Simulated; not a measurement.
# GeF4, r2SCAN: a self-consistent calculation at fixed positions

Program: an electronic-structure code (development build), plane waves with its own PAW datasets. The cell is a known structure type with other elements put in, at an estimated volume. It was generated, and needn't be a real material.

## Input

Lengths are in Å, energies in eV and positions fractional. Keys for the starting density, mixing and convergence are left out.

```yaml
crystal:
  lattice:
    - [0.0, 3.89104, 0.0]
    - [3.89104, 0.0, 0.0]
    - [1.94552, 1.94552, -3.809376]
  atoms:
    - { symbol: Ge, position: [0.0, 0.0, 0.0] }
    - { symbol: F, position: [0.237, 0.237, 0.526] }
    - { symbol: F, position: [0.763, 0.763, 0.474] }
    - { symbol: F, position: [0.5, 0.0, 0.0] }
    - { symbol: F, position: [0.0, 0.5, 0.0] }
kpoints:
  mp_grid: { grid: [5, 5, 5], shift: [0.0, 0.0, 0.0] }
magnetization:
  spin_polarized: false
scf:
  occupations: { method: fermi_dirac, width: 0.111 }
  lower_state_search: "off"
hamiltonian:
  pseudopotentials: { kind: paw }
  xc: r2scan
basis:
  ecutwfc: 500
```

## Result

- Free energy: -7542.3914 eV per cell, -1508.4783 eV per atom (its zero depends on the PAW datasets)
- Energy extrapolated to zero smearing: -7542.3914 eV per cell
- Valence electrons: 42
- k-points at the start of the run: 18
- Spin: not polarised

Electrons near each atom are the smooth valence density's integral over a sphere (radii in Å: Ge 1.40, F 0.96). The spheres may overlap, only waves up to 11 Å⁻¹ are summed, and the values aren't ionic charges.

| Atom | Electrons |
|---|---|
| Ge 1 | 13.90 |
| F 2 | 6.70 |
| F 3 | 6.70 |
| F 4 | 6.76 |
| F 5 | 6.76 |

Long-wave Fourier components of the smooth valence density, as the integral over the cell of the density times exp(-iG·r), in electrons:

| h k l | d, Å | Re | Im |
|---|---|---|---|
| 0 0 1 | 3.809 | 10.4 | 0.00 |
| 0 1 0 | 3.465 | 10.9 | 0.00 |
| 0 1 1 | 3.465 | 10.9 | 0.00 |
| 1 0 0 | 3.465 | 10.9 | 0.00 |
| 1 0 1 | 3.465 | 10.9 | 0.00 |
| 1 1 1 | 2.751 | 8.91 | 0.00 |
| 1 -1 0 | 2.751 | 8.91 | 0.00 |
| 1 1 0 | 2.230 | -9.72 | 0.00 |
| 1 1 2 | 2.230 | -9.72 | 0.00 |
| 1 -1 1 | 2.230 | -9.72 | 0.00 |
| 1 -1 -1 | 2.230 | -9.72 | 0.00 |
| 0 1 2 | 2.127 | 5.46 | 0.00 |
| 0 1 -1 | 2.127 | 5.46 | 0.00 |
| 1 0 2 | 2.127 | 5.46 | 0.00 |

This state isn't known to be the ground state.
